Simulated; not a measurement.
# CuB15N16, r2SCAN: a self-consistent calculation at fixed positions

Program: an electronic-structure code (development build), plane waves with its own PAW datasets. The cell is a slab in vacuum. It was generated, and needn't be a real material.

## Input

Lengths are in Å, energies in eV and positions fractional. Keys for the starting density, mixing and convergence are left out.

```yaml
crystal:
  lattice:
    - [10.01553755, 0.0, 0.0]
    - [-5.00776877, 8.67370995, 0.0]
    - [0.0, 0.0, 12.0]
  atoms:
    - { symbol: Cu, position: [0.0, 0.0, 0.5], spin: 2.0 }
    - { symbol: B, position: [0.0, 0.25, 0.5] }
    - { symbol: B, position: [0.0, 0.5, 0.5] }
    - { symbol: B, position: [0.0, 0.75, 0.5] }
    - { symbol: B, position: [0.25, 0.0, 0.5] }
    - { symbol: B, position: [0.25, 0.25, 0.5] }
    - { symbol: B, position: [0.25, 0.5, 0.5] }
    - { symbol: B, position: [0.25, 0.75, 0.5] }
    - { symbol: B, position: [0.5, 0.0, 0.5] }
    - { symbol: B, position: [0.5, 0.25, 0.5] }
    - { symbol: B, position: [0.5, 0.5, 0.5] }
    - { symbol: B, position: [0.5, 0.75, 0.5] }
    - { symbol: B, position: [0.75, 0.0, 0.5] }
    - { symbol: B, position: [0.75, 0.25, 0.5] }
    - { symbol: B, position: [0.75, 0.5, 0.5] }
    - { symbol: B, position: [0.75, 0.75, 0.5] }
    - { symbol: "N", position: [0.08961421, 0.17922842, 0.5] }
    - { symbol: "N", position: [0.083333333, 0.416666667, 0.5] }
    - { symbol: "N", position: [0.083333333, 0.666666667, 0.5] }
    - { symbol: "N", position: [0.08961421, 0.91038579, 0.5] }
    - { symbol: "N", position: [0.333333333, 0.166666667, 0.5] }
    - { symbol: "N", position: [0.333333333, 0.416666667, 0.5] }
    - { symbol: "N", position: [0.333333333, 0.666666667, 0.5] }
    - { symbol: "N", position: [0.333333333, 0.916666667, 0.5] }
    - { symbol: "N", position: [0.583333333, 0.166666667, 0.5] }
    - { symbol: "N", position: [0.583333333, 0.416666667, 0.5] }
    - { symbol: "N", position: [0.583333333, 0.666666667, 0.5] }
    - { symbol: "N", position: [0.583333333, 0.916666667, 0.5] }
    - { symbol: "N", position: [0.833333333, 0.166666667, 0.5] }
    - { symbol: "N", position: [0.833333333, 0.416666667, 0.5] }
    - { symbol: "N", position: [0.833333333, 0.666666667, 0.5] }
    - { symbol: "N", position: [0.82077158, 0.91038579, 0.5] }
kpoints:
  mp_grid: { grid: [2, 2, 1], shift: [0.0, 0.0, 0.0] }
magnetization:
  spin_polarized: true
scf:
  occupations: { method: fermi_dirac }
hamiltonian:
  pseudopotentials: { kind: paw }
  xc: r2scan
basis:
  ecutwfc: 500
```

## Result

- Free energy: -15168.7837 eV per cell, -474.0245 eV per atom (its zero depends on the PAW datasets)
- Energy extrapolated to zero smearing: -15168.7800 eV per cell
- Valence electrons: 144
- k-points at the start of the run: 2
- Spin: collinear
- Total spin moment of the cell: about 2.0 μB

Electrons near each atom are the smooth valence density's integral over a sphere (radii in Å: Cu 1.40, B 1.15, N 1.02). The spheres may overlap, only waves up to 11 Å⁻¹ are summed, and the values aren't ionic charges. The spin moments are the program's own, from other spheres that don't overlap.

| Atom | Electrons | Spin moment, μB |
|---|---|---|
| Cu 1 | 21.88 | 0.69 |
| B 2 | 4.65 | 0.01 |
| B 3 | 4.49 | 0.00 |
| B 4 | 4.65 | 0.01 |
| B 5 | 4.65 | 0.01 |
| B 6 | 4.65 | 0.01 |
| B 7 | 4.49 | 0.00 |
| B 8 | 4.49 | 0.00 |
| B 9 | 4.49 | 0.00 |
| B 10 | 4.48 | 0.00 |
| B 11 | 4.49 | 0.00 |
| B 12 | 4.49 | 0.00 |
| B 13 | 4.65 | 0.01 |
| B 14 | 4.48 | 0.00 |
| B 15 | 4.48 | 0.00 |
| B 16 | 4.65 | 0.01 |
| N 17 | 5.83 | 0.17 |
| N 18 | 5.56 | 0.02 |
| N 19 | 5.56 | 0.02 |
| N 20 | 5.83 | 0.17 |
| N 21 | 5.56 | 0.01 |
| N 22 | 5.56 | 0.02 |
| N 23 | 5.56 | 0.00 |
| N 24 | 5.56 | 0.02 |
| N 25 | 5.56 | 0.00 |
| N 26 | 5.56 | 0.00 |
| N 27 | 5.56 | 0.02 |
| N 28 | 5.56 | 0.02 |
| N 29 | 5.56 | 0.01 |
| N 30 | 5.56 | 0.00 |
| N 31 | 5.56 | 0.01 |
| N 32 | 5.83 | 0.17 |

Long-wave Fourier components of the smooth valence density, as its integral over the cell times exp(-iG·r), in electrons:

| h k l | d, Å | Re | Im |
|---|---|---|---|
| 0 0 1 | 12.000 | -139 | 0.00 |
| 1 0 0 | 8.674 | 15.0 | -0.17 |
| 1 -1 0 | 8.674 | 15.0 | 0.17 |
| 0 1 0 | 8.674 | 15.0 | 0.17 |
| 1 0 1 | 7.030 | -14.8 | 0.16 |
| 1 0 -1 | 7.030 | -14.8 | 0.16 |
| 1 -1 1 | 7.030 | -14.8 | -0.16 |
| 1 -1 -1 | 7.030 | -14.8 | -0.16 |
| 0 1 1 | 7.030 | -14.8 | -0.16 |
| 0 1 -1 | 7.030 | -14.8 | -0.16 |
| 0 0 2 | 6.000 | 126 | 0.00 |
| 2 -1 0 | 5.008 | 13.7 | 0.00 |
| 1 1 0 | 5.008 | 13.7 | 0.00 |
| 1 -2 0 | 5.008 | 13.7 | 0.00 |

This state isn't known to be the ground state.
